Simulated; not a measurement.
# Ge2ThRu2, PBE: a self-consistent calculation at fixed positions

Program: an electronic-structure code (development build), plane waves with its own PAW datasets. The cell is strained, with displaced atoms. It was generated, and needn't be a real material.

## Input

Lengths are in Å, energies in eV and positions fractional. Keys for the starting density, mixing and convergence are left out.

```yaml
crystal:
  lattice:
    - [0.061463, 4.28662, -0.04348]
    - [4.451447, 0.061463, 0.154996]
    - [2.075759, 2.224731, -5.095957]
  atoms:
    - { symbol: Ge, position: [0.402627, 0.332472, 0.164144] }
    - { symbol: Ge, position: [0.634203, 0.635196, 0.749468] }
    - { symbol: Th, position: [0.053143, 0.992378, 0.999592] }
    - { symbol: Ru, position: [0.846905, 0.255623, 0.469406] }
    - { symbol: Ru, position: [0.305388, 0.79514, 0.448461] }
kpoints:
  mp_grid: { grid: [5, 4, 4], shift: [0.0, 0.0, 0.0] }
magnetization:
  spin_polarized: false
scf:
  occupations: { method: fermi_dirac }
  lower_state_search: "off"
hamiltonian:
  pseudopotentials: { kind: paw }
  xc: pbe
basis:
  ecutwfc: 420
```

## Result

- Free energy: -33581.6906 eV per cell, -6716.3381 eV per atom (its zero depends on the PAW datasets)
- Energy extrapolated to zero smearing: -33581.6188 eV per cell
- Valence electrons: 72
- k-points at the start of the run: 42
- Spin: not polarised

Electrons near each atom are the smooth valence density's integral over a sphere (radii in Å: Ge 1.40, Th 1.40, Ru 1.40). The spheres may overlap, only waves up to 11 Å⁻¹ are summed, and the values aren't ionic charges.

| Atom | Electrons |
|---|---|
| Ge 1 | 13.63 |
| Ge 2 | 13.30 |
| Th 3 | 8.55 |
| Ru 4 | 15.09 |
| Ru 5 | 15.11 |

Long-wave Fourier components of the smooth valence density, as the integral over the cell of the density times exp(-iG·r), in electrons:

| h k l | d, Å | Re | Im |
|---|---|---|---|
| 0 0 1 | 5.141 | -11.8 | -5.12 |
| 0 1 0 | 4.186 | -3.64 | -1.52 |
| 1 0 1 | 3.986 | -17.3 | -3.86 |
| 0 1 1 | 3.977 | -14.8 | -7.45 |
| 1 0 0 | 3.925 | -8.04 | -1.49 |
| 1 1 1 | 3.130 | 3.16 | 11.0 |
| 1 -1 0 | 3.040 | 4.19 | 0.40 |
| 0 1 -1 | 2.811 | 11.7 | -0.41 |
| 1 1 0 | 2.715 | 14.9 | -11.3 |
| 1 0 2 | 2.705 | 12.3 | 1.43 |
| 1 -1 1 | 2.692 | 19.9 | -2.03 |
| 1 0 -1 | 2.649 | 9.15 | -3.14 |
| 1 1 2 | 2.634 | 28.5 | 2.61 |
| 0 1 2 | 2.626 | 3.77 | 0.94 |

This state isn't known to be the ground state.
